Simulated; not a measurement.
# SbRhMn, PBE0: a self-consistent calculation at fixed positions

Program: an electronic-structure code (development build), plane waves with its own PAW datasets. The cell is strained, with displaced atoms. It was generated, and needn't be a real material.

## Input

Lengths are in Å, energies in eV and positions fractional. Keys for the starting density, mixing and convergence are left out.

```yaml
crystal:
  lattice:
    - [-0.082302, 3.033073, 3.046504]
    - [3.069638, -0.085253, 3.049454]
    - [3.098983, 3.065368, -0.114598]
  atoms:
    - { symbol: Sb, position: [0.023126, 0.017489, 0.005727] }
    - { symbol: Rh, position: [0.246935, 0.253796, 0.277109], spin: -1.0 }
    - { symbol: Mn, position: [0.490642, 0.499191, 0.459982], spin: 4.5 }
kpoints:
  mp_grid: { grid: [3, 3, 3], shift: [0, 0, 0] }
magnetization:
  spin_polarized: true
scf:
  occupations: { method: fermi_dirac }
hamiltonian:
  pseudopotentials: { kind: paw }
  xc: pbe0
basis:
  ecutwfc: 420
```

## Result

The hybrid ran on the mesh above. Its free energy and density were then corrected to a 5×5×5 mesh, by adding the change that a PBE run showed between the two meshes.

- Free energy: -16791.5165 eV per cell, -5597.1722 eV per atom (its zero depends on the PAW datasets)
- Valence electrons: 47
- k-points at the start of the run: 14
- Spin: collinear
- Total spin moment of the cell: about 4.1 μB

Electrons near each atom are the smooth valence density's integral over a sphere (radii in Å: Sb 1.40, Rh 1.40, Mn 1.40). The spheres may overlap, only waves up to 11 Å⁻¹ are summed, and the values aren't ionic charges. The spin moments are the program's own, from other spheres that don't overlap.

| Atom | Electrons | Spin moment, μB |
|---|---|---|
| Sb 1 | 13.19 | -0.08 |
| Rh 2 | 16.57 | 0.10 |
| Mn 3 | 14.14 | 4.09 |

Long-wave Fourier components of the smooth valence density, as its integral over the cell times exp(-iG·r), in electrons:

| h k l | d, Å | Re | Im |
|---|---|---|---|
| 0 0 1 | 3.655 | -2.99 | -15.5 |
| 0 1 0 | 3.610 | -1.58 | -13.5 |
| 1 0 0 | 3.604 | -1.07 | -14.4 |
| 1 1 1 | 3.479 | 0.98 | 5.51 |
| 0 1 1 | 3.124 | 8.30 | 3.52 |
| 1 1 0 | 3.102 | 8.20 | -1.57 |
| 1 0 1 | 3.090 | 7.95 | 3.25 |
| 1 0 -1 | 2.242 | 22.6 | -0.86 |
| 0 1 -1 | 2.232 | 22.4 | -1.40 |
| 1 -1 0 | 2.217 | 22.6 | 0.54 |
| 1 1 2 | 2.177 | 20.1 | -0.22 |
| 1 2 1 | 2.162 | 20.9 | -1.41 |
| 2 1 1 | 2.148 | 20.5 | -0.88 |
| 1 1 -1 | 1.907 | -0.69 | -5.86 |

This state isn't known to be the ground state.
